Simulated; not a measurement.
# Cd2Hg2O4LiBr, PBE: a self-consistent calculation at fixed positions

Program: an electronic-structure code (development build), plane waves with its own PAW datasets. The cell is a stack of two films. It was generated, and needn't be a real material.

## Input

Lengths are in Å, energies in eV and positions fractional. Keys for the starting density, mixing and convergence are left out.

```yaml
crystal:
  lattice:
    - [3.661741, -0.001208, 0.012637]
    - [1.82193, -3.124923, -0.01934]
    - [0.049807, 0.116406, 14.239169]
  atoms:
    - { symbol: Cd, position: [0.925355, 0.696969, 0.243958] }
    - { symbol: Cd, position: [0.958151, 0.758157, 0.591156] }
    - { symbol: Hg, position: [0.423822, 0.165007, 0.038778] }
    - { symbol: Hg, position: [0.475425, 0.167729, 0.399855] }
    - { symbol: O, position: [0.314905, 0.000412, 0.30983] }
    - { symbol: O, position: [0.319251, 0.035462, 0.659383] }
    - { symbol: O, position: [0.652723, 0.340241, 0.16371] }
    - { symbol: O, position: [0.654889, 0.36064, 0.518484] }
    - { symbol: Li, position: [0.452658, 0.024841, 0.807251] }
    - { symbol: Br, position: [0.260757, 0.657248, 0.911695] }
kpoints:
  mp_grid: { grid: [6, 6, 2], shift: [0.0, 0.5, 0.5] }
magnetization:
  spin_polarized: false
scf:
  occupations: { method: gaussian, width: 0.1433 }
  lower_state_search: "off"
hamiltonian:
  pseudopotentials: { kind: paw }
  xc: pbe
basis:
  ecutwfc: 420
```

## Result

- Free energy: -49385.8060 eV per cell, -4938.5806 eV per atom (its zero depends on the PAW datasets)
- Energy extrapolated to zero smearing: -49385.7722 eV per cell
- Valence electrons: 114
- k-points at the start of the run: 36
- Spin: not polarised

Electrons near each atom are the smooth valence density's integral over a sphere (radii in Å: Cd 1.40, Hg 1.40, O 0.95, Li 1.40, Br 1.40). The spheres may overlap, only waves up to 11 Å⁻¹ are summed, and the values aren't ionic charges.

| Atom | Electrons |
|---|---|
| Cd 1 | 18.76 |
| Cd 2 | 18.71 |
| Hg 3 | 18.62 |
| Hg 4 | 19.62 |
| O 5 | 6.02 |
| O 6 | 5.49 |
| O 7 | 5.51 |
| O 8 | 5.58 |
| Li 9 | 2.80 |
| Br 10 | 6.29 |

Long-wave Fourier components of the smooth valence density, as its integral over the cell times exp(-iG·r), in electrons:

| h k l | d, Å | Re | Im |
|---|---|---|---|
| 0 0 1 | 14.238 | -14.1 | -23.8 |
| 0 0 2 | 7.119 | 7.83 | -10.2 |
| 0 0 3 | 4.746 | 15.1 | 15.3 |
| 0 0 4 | 3.559 | -1.80 | -10.5 |
| 1 0 0 | 3.163 | -9.61 | -2.70 |
| 1 1 0 | 3.156 | -26.5 | 33.2 |
| 0 1 0 | 3.124 | 13.0 | -1.57 |
| 1 0 1 | 3.097 | -3.22 | -2.43 |
| 1 1 -1 | 3.083 | -9.11 | -18.3 |
| 1 1 1 | 3.079 | 8.11 | 3.89 |
| 1 0 -1 | 3.078 | -15.6 | -12.9 |
| 0 1 -1 | 3.062 | 3.96 | -10.4 |
| 0 1 1 | 3.041 | -9.25 | -6.90 |
| 1 0 2 | 2.905 | -9.01 | -21.1 |

This state isn't known to be the ground state.
